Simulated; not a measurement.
# Co4Y5, a composed functional: a self-consistent calculation at fixed positions

Program: an electronic-structure code (development build), plane waves with its own PAW datasets. The cell is a crystal's, with a point defect. It was generated, and needn't be a real material.

## Input

Lengths are in Å, energies in eV and positions fractional. Keys for the starting density, mixing and convergence are left out.

```yaml
crystal:
  lattice:
    - [7.652881, -0.048475, -0.144999]
    - [-0.048475, 7.945375, 0.153308]
    - [-0.070295, 0.074324, 3.795627]
  atoms:
    - { symbol: Co, position: [0.678746, 0.13347, 0.934919] }
    - { symbol: Co, position: [0.85589, 0.600945, 0.963049] }
    - { symbol: Co, position: [0.413168, 0.84188, 0.962094] }
    - { symbol: Co, position: [0.145245, 0.388089, 0.101559] }
    - { symbol: "Y", position: [0.463406, 0.466816, 0.998223] }
    - { symbol: "Y", position: [0.167604, 0.62947, 0.485326] }
    - { symbol: "Y", position: [0.33016, 0.145679, 0.579714] }
    - { symbol: "Y", position: [0.821428, 0.313998, 0.474644] }
    - { symbol: "Y", position: [0.659725, 0.844698, 0.480594] }
kpoints:
  mp_grid: { grid: [1, 1, 3], shift: [0, 0, 0] }
magnetization:
  spin_polarized: false
scf:
  occupations: { method: fermi_dirac, width: 0.1205 }
hamiltonian:
  pseudopotentials: { kind: paw }
  xc: { exchange: pbe, correlation: pbe, exx: { coeff: 0.169 } }
basis:
  ecutwfc: 420
```

## Result

The hybrid ran on the mesh above. Its free energy and density were then corrected to a 3×3×5 mesh, by adding the change that a PBE run showed between the two meshes.

- Free energy: -39745.5005 eV per cell, -4416.1667 eV per atom (its zero depends on the PAW datasets)
- Valence electrons: 123
- k-points at the start of the run: 2
- Spin: not polarised

Electrons near each atom are the smooth valence density's integral over a sphere (radii in Å: Co 1.39, Y 1.40). The spheres may overlap, only waves up to 11 Å⁻¹ are summed, and the values aren't ionic charges.

| Atom | Electrons |
|---|---|
| Co 1 | 16.58 |
| Co 2 | 16.33 |
| Co 3 | 16.52 |
| Co 4 | 16.70 |
| Y 5 | 8.98 |
| Y 6 | 8.92 |
| Y 7 | 8.77 |
| Y 8 | 8.91 |
| Y 9 | 8.87 |

Long-wave Fourier components of the smooth valence density, as its integral over the cell times exp(-iG·r), in electrons:

| h k l | d, Å | Re | Im |
|---|---|---|---|
| 0 1 0 | 7.941 | -14.4 | -2.86 |
| 1 0 0 | 7.649 | -11.2 | 3.95 |
| 1 -1 0 | 5.540 | -30.2 | 13.7 |
| 1 1 0 | 5.478 | -25.7 | 2.26 |
| 0 2 0 | 3.970 | -3.84 | 0.05 |
| 2 0 0 | 3.824 | -17.1 | 3.54 |
| 0 0 1 | 3.792 | 33.0 | 4.57 |
| 1 -2 0 | 3.540 | -16.9 | 5.89 |
| 1 2 0 | 3.507 | 24.8 | -10.8 |
| 0 1 1 | 3.474 | -12.7 | 12.8 |
| 2 -1 0 | 3.461 | 15.0 | -14.6 |
| 1 0 -1 | 3.448 | 1.16 | 14.0 |
| 2 1 0 | 3.430 | -18.7 | 10.5 |
| 0 1 -1 | 3.371 | -5.85 | -9.32 |

This state isn't known to be the ground state.
